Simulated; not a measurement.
# Ge4Rh4Lu4, r2SCAN: a self-consistent calculation at fixed positions

Program: an electronic-structure code (development build), plane waves with its own PAW datasets. The cell matches entry 1521569 of the Crystallography Open Database, at 1.035 times its volume per atom.

## Input

Lengths are in Å, energies in eV and positions fractional. Keys for the starting density, mixing and convergence are left out.

```yaml
crystal:
  lattice:
    - [6.8130799, 0.0, 0.0]
    - [0.0, 4.2642436, 0.0]
    - [0.0, 0.0, 7.57874224]
  atoms:
    - { symbol: Ge, position: [0.788, 0.25, 0.607] }
    - { symbol: Ge, position: [0.712, 0.75, 0.107] }
    - { symbol: Ge, position: [0.288, 0.25, 0.893] }
    - { symbol: Ge, position: [0.212, 0.75, 0.393] }
    - { symbol: Rh, position: [0.155, 0.25, 0.561] }
    - { symbol: Rh, position: [0.345, 0.75, 0.061] }
    - { symbol: Rh, position: [0.655, 0.25, 0.939] }
    - { symbol: Rh, position: [0.845, 0.75, 0.439] }
    - { symbol: Lu, position: [0.506, 0.25, 0.301] }
    - { symbol: Lu, position: [0.994, 0.75, 0.801] }
    - { symbol: Lu, position: [0.006, 0.25, 0.199] }
    - { symbol: Lu, position: [0.494, 0.75, 0.699] }
kpoints:
  mp_grid: { grid: [3, 4, 3], shift: [0.0, 0.5, 0.0] }
magnetization:
  spin_polarized: false
scf:
  occupations: { method: fermi_dirac }
  lower_state_search: "off"
hamiltonian:
  pseudopotentials: { kind: paw }
  xc: r2scan
basis:
  ecutwfc: 500
```

## Result

- Free energy: -101860.0708 eV per cell, -8488.3392 eV per atom (its zero depends on the PAW datasets)
- Energy extrapolated to zero smearing: -101859.9938 eV per cell
- Valence electrons: 224
- k-points at the start of the run: 8
- Spin: not polarised

Electrons near each atom are the smooth valence density's integral over a sphere (radii in Å: Ge 1.40, Rh 1.40, Lu 1.40). The spheres may overlap, only waves up to 11 Å⁻¹ are summed, and the values aren't ionic charges.

| Atom | Electrons |
|---|---|
| Ge 1 | 13.28 |
| Ge 2 | 13.28 |
| Ge 3 | 13.28 |
| Ge 4 | 13.28 |
| Rh 5 | 16.44 |
| Rh 6 | 16.44 |
| Rh 7 | 16.44 |
| Rh 8 | 16.44 |
| Lu 9 | 22.88 |
| Lu 10 | 22.88 |
| Lu 11 | 22.88 |
| Lu 12 | 22.88 |

Long-wave Fourier components of the smooth valence density, as its integral over the cell times exp(-iG·r), in electrons:

| h k l | d, Å | Re | Im |
|---|---|---|---|
| 1 0 1 | 5.067 | -11.9 | 0.00 |
| 1 0 -1 | 5.067 | -11.9 | 0.00 |
| 0 0 2 | 3.789 | -15.7 | 0.00 |
| 0 1 1 | 3.716 | -27.0 | 0.00 |
| 0 1 -1 | 3.716 | 27.0 | 0.00 |
| 2 0 0 | 3.406 | 18.9 | 0.00 |
| 1 0 2 | 3.312 | 10.5 | 0.00 |
| 1 0 -2 | 3.312 | -10.5 | 0.00 |
| 1 1 1 | 3.263 | 3.59 | 0.00 |
| 1 1 -1 | 3.263 | 3.59 | 0.00 |
| 1 -1 1 | 3.263 | -3.59 | 0.00 |
| 1 -1 -1 | 3.263 | -3.59 | 0.00 |
| 2 0 1 | 3.107 | -0.97 | 0.00 |
| 2 0 -1 | 3.107 | 0.97 | 0.00 |

This state isn't known to be the ground state.
